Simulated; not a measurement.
# Rb2Al2F8, PBE: a self-consistent calculation at fixed positions

Program: an electronic-structure code (development build), plane waves with its own PAW datasets. The cell is disordered. It was generated, and needn't be a real material.

## Input

Lengths are in Å, energies in eV and positions fractional. Keys for the starting density, mixing and convergence are left out.

```yaml
crystal:
  lattice:
    - [5.949311, 0.336943, -0.075948]
    - [0.282126, 5.614022, 0.630182]
    - [0.147274, 0.556183, 5.098296]
  atoms:
    - { symbol: Rb, position: [0.373902, 0.359698, 0.041098] }
    - { symbol: Rb, position: [0.804504, 0.133581, 0.586733] }
    - { symbol: Al, position: [0.991506, 0.759875, 0.088767] }
    - { symbol: Al, position: [0.582319, 0.820936, 0.196785] }
    - { symbol: F, position: [0.261862, 0.256434, 0.570108] }
    - { symbol: F, position: [0.018544, 0.102661, 0.129504] }
    - { symbol: F, position: [0.850466, 0.642421, 0.758636] }
    - { symbol: F, position: [0.416642, 0.884848, 0.53887] }
    - { symbol: F, position: [0.768095, 0.503994, 0.156763] }
    - { symbol: F, position: [0.575627, 0.754237, 0.805208] }
    - { symbol: F, position: [0.081723, 0.486874, 0.418156] }
    - { symbol: F, position: [0.926556, 0.373068, 0.952496] }
kpoints:
  mp_grid: { grid: [3, 4, 4], shift: [0.0, 0.0, 0.0] }
magnetization:
  spin_polarized: false
scf:
  occupations: { method: fermi_dirac }
  lower_state_search: "off"
hamiltonian:
  pseudopotentials: { kind: paw }
  xc: pbe
basis:
  ecutwfc: 420
```

## Result

- Free energy: -14062.6402 eV per cell, -1171.8867 eV per atom (its zero depends on the PAW datasets)
- Energy extrapolated to zero smearing: -14062.5297 eV per cell
- Valence electrons: 80
- k-points at the start of the run: 26
- Spin: not polarised

Electrons near each atom are the smooth valence density's integral over a sphere (radii in Å: Rb 1.40, Al 1.40, F 0.96). The spheres may overlap, only waves up to 11 Å⁻¹ are summed, and the values aren't ionic charges.

| Atom | Electrons |
|---|---|
| Rb 1 | 7.55 |
| Rb 2 | 7.54 |
| Al 3 | 2.17 |
| Al 4 | 2.08 |
| F 5 | 6.64 |
| F 6 | 6.69 |
| F 7 | 6.69 |
| F 8 | 6.66 |
| F 9 | 6.82 |
| F 10 | 6.73 |
| F 11 | 6.68 |
| F 12 | 6.74 |

Long-wave Fourier components of the smooth valence density, as its integral over the cell times exp(-iG·r), in electrons:

| h k l | d, Å | Re | Im |
|---|---|---|---|
| 1 0 0 | 5.927 | 8.36 | 6.48 |
| 0 1 0 | 5.489 | -10.5 | -6.80 |
| 0 0 1 | 5.005 | 1.24 | 4.89 |
| 1 1 0 | 4.250 | -17.5 | -15.9 |
| 0 1 1 | 4.182 | -17.5 | 1.52 |
| 1 -1 0 | 3.837 | 1.45 | 7.31 |
| 1 0 -1 | 3.826 | 8.87 | 16.5 |
| 1 0 1 | 3.822 | -0.89 | 3.06 |
| 1 1 1 | 3.548 | 8.02 | -15.2 |
| 0 1 -1 | 3.352 | -0.60 | -4.49 |
| 1 -1 -1 | 3.299 | 13.3 | -5.68 |
| 1 1 -1 | 2.999 | 5.13 | 1.66 |
| 2 0 0 | 2.963 | 1.92 | 12.3 |
| 1 -1 1 | 2.842 | 5.74 | -4.42 |

This state isn't known to be the ground state.
